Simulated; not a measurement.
# Te2O4Dy4, a composed functional +U: a self-consistent calculation at fixed positions

Program: an electronic-structure code (development build), plane waves with its own PAW datasets. The cell matches entry 1522153 of the Crystallography Open Database, at 1.010 times its volume per atom.

## Input

Lengths are in Å, energies in eV and positions fractional. Keys for the starting density, mixing and convergence are left out.

```yaml
crystal:
  lattice:
    - [-1.96857387, 1.96857387, 6.2232303]
    - [1.96857387, -1.96857387, 6.2232303]
    - [3.93714775, 3.93714775, -12.4464606]
  atoms:
    - { symbol: Te, position: [0.0, 0.0, 0.0] }
    - { symbol: Te, position: [0.0, 0.0, 0.5] }
    - { symbol: O, position: [0.25, 0.75, 0.25] }
    - { symbol: O, position: [0.25, 0.75, 0.75] }
    - { symbol: O, position: [0.75, 0.25, 0.25] }
    - { symbol: O, position: [0.75, 0.25, 0.75] }
    - { symbol: Dy, position: [0.33839, 0.33839, 0.0], spin: 5.0 }
    - { symbol: Dy, position: [0.33839, 0.33839, 0.5], spin: 5.0 }
    - { symbol: Dy, position: [0.66161, 0.66161, 0.0], spin: 5.0 }
    - { symbol: Dy, position: [0.66161, 0.66161, 0.5], spin: 5.0 }
kpoints:
  mp_grid: { grid: [5, 5, 3], shift: [0.0, 0.0, 0.5] }
magnetization:
  spin_polarized: true
scf:
  occupations: { method: gaussian, width: 0.2565 }
  lower_state_search: full
hamiltonian:
  pseudopotentials: { kind: paw }
  xc:
    exchange: { pbe: { weight: 1.0, kappa: 1.209, mu: 0.2591 } }
    correlation: { lda: 1.0 }
  hubbard: { projectors: atomic, sites: [{ species: Dy, l: f, u_eff: 2.47 }] }
basis:
  ecutwfc: 420
```

## Result

- Free energy: -59460.1672 eV per cell, -5946.0167 eV per atom (its zero depends on the PAW datasets)
- Energy extrapolated to zero smearing: -59460.1285 eV per cell
- Valence electrons: 136
- k-points at the start of the run: 38 (the crystal's symmetry wasn't imposed)
- Spin: collinear
- Total spin moment of the cell: about 0.0 μB

Electrons near each atom are the smooth valence density's integral over a sphere (radii in Å: Te 1.40, O 0.95, Dy 1.40). The spheres may overlap, only waves up to 11 Å⁻¹ are summed, and the values aren't ionic charges. The spin moments are the program's own, from other spheres that don't overlap.

| Atom | Electrons | Spin moment, μB |
|---|---|---|
| Te 1 | 14.29 | 0.00 |
| Te 2 | 14.29 | 0.00 |
| O 3 | 5.82 | 0.00 |
| O 4 | 5.82 | 0.00 |
| O 5 | 5.82 | 0.00 |
| O 6 | 5.82 | 0.00 |
| Dy 7 | 17.84 | 4.83 |
| Dy 8 | 17.84 | 4.83 |
| Dy 9 | 17.84 | -4.83 |
| Dy 10 | 17.84 | -4.83 |

Long-wave Fourier components of the smooth valence density, as its integral over the cell times exp(-iG·r), in electrons:

| h k l | d, Å | Re | Im |
|---|---|---|---|
| 1 1 -2 | 6.223 | -25.8 | 0.00 |
| 1 0 -2 | 3.754 | -7.71 | 0.00 |
| 0 1 -2 | 3.754 | -7.71 | 0.00 |
| 0 1 0 | 3.754 | -7.71 | 0.00 |
| 1 0 0 | 3.754 | -7.71 | 0.00 |
| 2 2 -4 | 3.112 | 7.20 | 0.00 |
| 2 1 -4 | 2.856 | 66.4 | 0.00 |
| 1 2 -4 | 2.856 | 66.4 | 0.00 |
| 1 2 -2 | 2.856 | 66.4 | 0.00 |
| 2 1 -2 | 2.856 | 66.4 | 0.00 |
| 0 0 2 | 2.784 | 47.5 | 0.00 |
| 1 -1 0 | 2.784 | 47.5 | 0.00 |
| 1 1 -4 | 2.541 | 12.7 | 0.00 |
| 1 1 0 | 2.541 | 12.7 | 0.00 |

This state isn't known to be the ground state. An open f shell has many self-consistent states, and a run often ends in a higher one.
